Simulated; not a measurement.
# Ca3Li3CdPb2, r2SCAN +U: a self-consistent calculation at fixed positions

Program: an electronic-structure code (development build), plane waves with its own PAW datasets. The cell is a crystal's, with a point defect. It was generated, and needn't be a real material.

## Input

Lengths are in Å, energies in eV and positions fractional. Keys for the starting density, mixing and convergence are left out.

```yaml
crystal:
  lattice:
    - [2.522817, 4.190334, -0.214945]
    - [-2.38713, 4.111996, -0.074538]
    - [-0.312807, -0.372349, 10.608955]
  atoms:
    - { symbol: Ca, position: [0.013097, 0.000574, 0.335948] }
    - { symbol: Ca, position: [0.985135, 0.011979, 0.659145] }
    - { symbol: Ca, position: [0.011095, 0.990597, 0.994868] }
    - { symbol: Li, position: [0.676812, 0.647813, 0.199557] }
    - { symbol: Li, position: [0.671393, 0.677168, 0.778686] }
    - { symbol: Li, position: [0.343348, 0.340587, 0.506606] }
    - { symbol: Cd, position: [0.294918, 0.340725, 0.158146] }
    - { symbol: Pb, position: [0.294836, 0.349062, 0.848198] }
    - { symbol: Pb, position: [0.653286, 0.655321, 0.488302] }
kpoints:
  mp_grid: { grid: [4, 4, 2], shift: [0.5, 0.0, 0.0] }
magnetization:
  spin_polarized: false
scf:
  occupations: { method: fermi_dirac }
  lower_state_search: "off"
hamiltonian:
  pseudopotentials: { kind: paw }
  xc: r2scan
  hubbard:
    projectors: all-electron-ortho-atomic
    sites: [{ species: Cd, l: d, u_eff: 4.64 }]
basis:
  ecutwfc: 500
```

## Result

- Free energy: -38193.9411 eV per cell, -4243.7712 eV per atom (its zero depends on the PAW datasets)
- Energy extrapolated to zero smearing: -38193.8700 eV per cell
- Valence electrons: 87
- k-points at the start of the run: 16
- Spin: not polarised

Electrons near each atom are the smooth valence density's integral over a sphere (radii in Å: Ca 1.40, Li 1.40, Cd 1.40, Pb 1.40). The spheres may overlap, only waves up to 11 Å⁻¹ are summed, and the values aren't ionic charges.

| Atom | Electrons |
|---|---|
| Ca 1 | 8.44 |
| Ca 2 | 8.44 |
| Ca 3 | 8.42 |
| Li 4 | 2.67 |
| Li 5 | 2.71 |
| Li 6 | 2.75 |
| Cd 7 | 18.80 |
| Pb 8 | 12.21 |
| Pb 9 | 12.27 |

Eigenvalues of the Hubbard occupation matrices (for one spin):

- Cd 7 4d: 1.00 1.00 1.00 1.00 1.00

Long-wave Fourier components of the smooth valence density, as its integral over the cell times exp(-iG·r), in electrons:

| h k l | d, Å | Re | Im |
|---|---|---|---|
| 0 0 1 | 10.577 | 3.00 | -5.95 |
| 0 0 2 | 5.288 | -0.51 | -4.01 |
| 1 0 0 | 4.274 | 4.85 | -15.3 |
| 0 1 0 | 4.166 | -2.61 | -11.6 |
| 1 1 0 | 4.142 | -2.54 | 8.29 |
| 1 0 -1 | 4.084 | 7.49 | -21.5 |
| 1 1 -1 | 3.950 | -7.95 | 13.2 |
| 0 1 1 | 3.894 | -6.19 | -12.9 |
| 0 1 -1 | 3.858 | 1.66 | -19.3 |
| 1 0 1 | 3.851 | -3.63 | -17.1 |
| 1 1 1 | 3.770 | -3.18 | 20.4 |
| 0 0 3 | 3.526 | -17.8 | -0.97 |
| 1 0 -2 | 3.471 | 3.52 | 9.18 |
| 1 1 -2 | 3.375 | -0.84 | -13.3 |

This state isn't known to be the ground state.
